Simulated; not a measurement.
# Rb2WNaF6, PBE: a self-consistent calculation at fixed positions

Program: an electronic-structure code (development build), plane waves with its own PAW datasets. The cell is a known structure type with other elements put in, then strained and with its atoms displaced. It was generated, and needn't be a real material.

## Input

Lengths are in Å, energies in eV and positions fractional. Keys for the starting density, mixing and convergence are left out.

```yaml
crystal:
  lattice:
    - [0.119222, 4.087237, 4.314756]
    - [4.224546, 0.102774, 4.331204]
    - [4.279439, 4.158578, 0.047881]
  atoms:
    - { symbol: Rb, position: [0.244685, 0.255718, 0.239189] }
    - { symbol: Rb, position: [0.748905, 0.783794, 0.712154] }
    - { symbol: W, position: [0.985264, 0.015679, 0.001957] }
    - { symbol: Na, position: [0.545316, 0.495772, 0.46477] }
    - { symbol: F, position: [0.786841, 0.237352, 0.243043] }
    - { symbol: F, position: [0.237767, 0.778766, 0.215911] }
    - { symbol: F, position: [0.238824, 0.769585, 0.755478] }
    - { symbol: F, position: [0.756237, 0.198328, 0.812191] }
    - { symbol: F, position: [0.257967, 0.215818, 0.765902] }
    - { symbol: F, position: [0.775536, 0.799493, 0.203454] }
kpoints:
  mp_grid: { grid: [4, 4, 4], shift: [0.0, 0.0, 0.5] }
magnetization:
  spin_polarized: false
scf:
  occupations: { method: fermi_dirac }
  lower_state_search: "off"
hamiltonian:
  pseudopotentials: { kind: paw }
  xc: pbe
basis:
  ecutwfc: 420
```

## Result

- Free energy: -23260.2383 eV per cell, -2326.0238 eV per atom (its zero depends on the PAW datasets)
- Energy extrapolated to zero smearing: -23260.0720 eV per cell
- Valence electrons: 83
- k-points at the start of the run: 32
- Spin: not polarised

Electrons near each atom are the smooth valence density's integral over a sphere (radii in Å: Rb 1.40, W 1.40, Na 1.40, F 0.96). The spheres may overlap, only waves up to 11 Å⁻¹ are summed, and the values aren't ionic charges.

| Atom | Electrons |
|---|---|
| Rb 1 | 7.50 |
| Rb 2 | 7.50 |
| W 3 | 14.05 |
| Na 4 | 8.54 |
| F 5 | 6.80 |
| F 6 | 6.80 |
| F 7 | 6.74 |
| F 8 | 6.94 |
| F 9 | 6.75 |
| F 10 | 6.85 |

Long-wave Fourier components of the smooth valence density, as its integral over the cell times exp(-iG·r), in electrons:

| h k l | d, Å | Re | Im |
|---|---|---|---|
| 1 1 1 | 4.937 | 5.51 | -0.10 |
| 0 0 1 | 4.865 | 8.77 | -2.05 |
| 0 1 0 | 4.773 | 11.7 | -1.30 |
| 1 0 0 | 4.750 | 6.56 | 2.78 |
| 1 1 0 | 4.299 | 18.3 | 0.89 |
| 0 1 1 | 4.189 | 17.7 | 1.01 |
| 1 0 1 | 4.069 | 18.9 | -1.89 |
| 1 2 1 | 3.023 | 12.1 | 1.64 |
| 1 1 2 | 2.982 | 12.0 | 4.97 |
| 1 0 -1 | 2.978 | 10.6 | 0.65 |
| 2 1 1 | 2.965 | 11.2 | -1.40 |
| 0 1 -1 | 2.945 | 13.4 | -4.46 |
| 1 -1 0 | 2.859 | 10.7 | 1.02 |
| 2 2 1 | 2.599 | -4.61 | 2.54 |

This state isn't known to be the ground state.
